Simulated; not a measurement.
# Cs2H6B6, r2SCAN: a self-consistent calculation at fixed positions

Program: an electronic-structure code (development build), plane waves with its own PAW datasets. The cell is strained, with displaced atoms. It was generated, and needn't be a real material.

## Input

Lengths are in Å, energies in eV and positions fractional. Keys for the starting density, mixing and convergence are left out.

```yaml
crystal:
  lattice:
    - [-0.07178, 4.632812, 4.586003]
    - [4.573504, -0.03717, 4.551393]
    - [4.576543, 4.601241, -0.040209]
  atoms:
    - { symbol: Cs, position: [0.243418, 0.259607, 0.241875] }
    - { symbol: Cs, position: [0.74491, 0.745984, 0.733045] }
    - { symbol: H, position: [0.771942, 0.244387, 0.225321] }
    - { symbol: H, position: [0.258727, 0.752529, 0.247676] }
    - { symbol: H, position: [0.22453, 0.772391, 0.776119] }
    - { symbol: H, position: [0.761457, 0.238727, 0.759425] }
    - { symbol: H, position: [0.239225, 0.232184, 0.756018] }
    - { symbol: H, position: [0.768447, 0.755777, 0.231924] }
    - { symbol: B, position: [0.850614, 0.137447, 0.139289] }
    - { symbol: B, position: [0.137811, 0.876731, 0.146845] }
    - { symbol: B, position: [0.170026, 0.873127, 0.855162] }
    - { symbol: B, position: [0.882608, 0.126846, 0.873962] }
    - { symbol: B, position: [0.110098, 0.143467, 0.87036] }
    - { symbol: B, position: [0.882472, 0.881013, 0.112045] }
kpoints:
  mp_grid: { grid: [4, 4, 4], shift: [0.5, 0.0, 0.0] }
magnetization:
  spin_polarized: false
scf:
  occupations: { method: gaussian, width: 0.0104 }
  lower_state_search: "off"
hamiltonian:
  pseudopotentials: { kind: paw }
  xc: r2scan
basis:
  ecutwfc: 500
```

## Result

- Free energy: -12404.8604 eV per cell, -886.0615 eV per atom (its zero depends on the PAW datasets)
- Energy extrapolated to zero smearing: -12404.8604 eV per cell
- Valence electrons: 42
- k-points at the start of the run: 32
- Spin: not polarised

Electrons near each atom are the smooth valence density's integral over a sphere (radii in Å: Cs 1.40, H 0.66, B 1.15). The spheres may overlap, only waves up to 11 Å⁻¹ are summed, and the values aren't ionic charges.

| Atom | Electrons |
|---|---|
| Cs 1 | 6.70 |
| Cs 2 | 6.70 |
| H 3 | 1.07 |
| H 4 | 0.92 |
| H 5 | 1.11 |
| H 6 | 0.88 |
| H 7 | 0.96 |
| H 8 | 0.88 |
| B 9 | 4.02 |
| B 10 | 3.60 |
| B 11 | 3.94 |
| B 12 | 4.13 |
| B 13 | 4.13 |
| B 14 | 3.90 |

Long-wave Fourier components of the smooth valence density, as its integral over the cell times exp(-iG·r), in electrons:

| h k l | d, Å | Re | Im |
|---|---|---|---|
| 1 0 0 | 5.378 | 10.2 | -0.31 |
| 0 0 1 | 5.330 | 9.88 | 0.03 |
| 0 1 0 | 5.324 | 9.82 | -0.40 |
| 1 1 1 | 5.268 | 11.2 | -0.63 |
| 1 0 1 | 4.635 | -0.47 | -0.86 |
| 0 1 1 | 4.610 | -0.72 | -0.84 |
| 1 1 0 | 4.588 | -0.12 | -1.14 |
| 1 -1 0 | 3.293 | 7.94 | 0.76 |
| 1 0 -1 | 3.279 | 8.06 | -0.22 |
| 0 1 -1 | 3.263 | 8.41 | -1.02 |
| 2 1 1 | 3.259 | 8.42 | 0.64 |
| 1 1 2 | 3.245 | 7.89 | 1.90 |
| 1 2 1 | 3.226 | 8.31 | 0.03 |
| 2 0 1 | 2.806 | 1.50 | 0.48 |

This state isn't known to be the ground state.
